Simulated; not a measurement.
# BaTiO3, PBEsol: a self-consistent calculation at fixed positions

Program: an electronic-structure code (development build), plane waves with its own PAW datasets. The cell matches entry 9015236 of the Crystallography Open Database, at 0.987 times its volume per atom.

## Input

Lengths are in Å, energies in eV and positions fractional. Keys for the starting density, mixing and convergence are left out.

```yaml
crystal:
  lattice:
    - [3.98694335, 0.0, 0.0]
    - [0.01092368, 3.98692343, 0.0]
    - [0.01092368, 0.0108938, 3.98691348]
  atoms:
    - { symbol: Ba, position: [0.0, 0.0, 0.0] }
    - { symbol: Ti, position: [0.4853, 0.4853, 0.4853] }
    - { symbol: O, position: [0.5088, 0.5088, 0.0185] }
    - { symbol: O, position: [0.0185, 0.5088, 0.5088] }
    - { symbol: O, position: [0.5088, 0.0185, 0.5088] }
kpoints:
  mp_grid: { grid: [5, 5, 5], shift: [0.5, 0.5, 0.5] }
magnetization:
  spin_polarized: false
scf:
  occupations: { method: fermi_dirac }
  lower_state_search: "off"
hamiltonian:
  pseudopotentials: { kind: paw }
  xc: pbesol
basis:
  ecutwfc: 420
```

## Result

- Free energy: -10027.4787 eV per cell, -2005.4957 eV per atom (its zero depends on the PAW datasets)
- Energy extrapolated to zero smearing: -10027.4787 eV per cell
- Valence electrons: 40
- k-points at the start of the run: 19
- Spin: not polarised

Electrons near each atom are the smooth valence density's integral over a sphere (radii in Å: Ba 1.40, Ti 1.40, O 0.95). The spheres may overlap, only waves up to 11 Å⁻¹ are summed, and the values aren't ionic charges.

| Atom | Electrons |
|---|---|
| Ba 1 | 7.45 |
| Ti 2 | 12.05 |
| O 3 | 5.70 |
| O 4 | 5.70 |
| O 5 | 5.70 |

Long-wave Fourier components of the smooth valence density, as its integral over the cell times exp(-iG·r), in electrons:

| h k l | d, Å | Re | Im |
|---|---|---|---|
| 0 1 0 | 3.987 | -8.51 | -0.85 |
| 1 0 0 | 3.987 | -8.51 | -0.85 |
| 0 0 1 | 3.987 | -8.51 | -0.85 |
| 0 1 1 | 2.823 | 5.54 | 2.31 |
| 1 0 1 | 2.823 | 5.54 | 2.31 |
| 1 1 0 | 2.823 | 5.54 | 2.31 |
| 0 1 -1 | 2.815 | 5.54 | 0.00 |
| 1 0 -1 | 2.815 | 5.54 | 0.00 |
| 1 -1 0 | 2.815 | 5.54 | 0.00 |
| 1 1 1 | 2.308 | 6.89 | -4.05 |
| 1 1 -1 | 2.300 | 6.89 | -1.36 |
| 1 -1 1 | 2.300 | 6.89 | -1.36 |
| 1 -1 -1 | 2.300 | 6.89 | 1.36 |
| 0 2 0 | 1.994 | 14.5 | -0.51 |

This state isn't known to be the ground state.
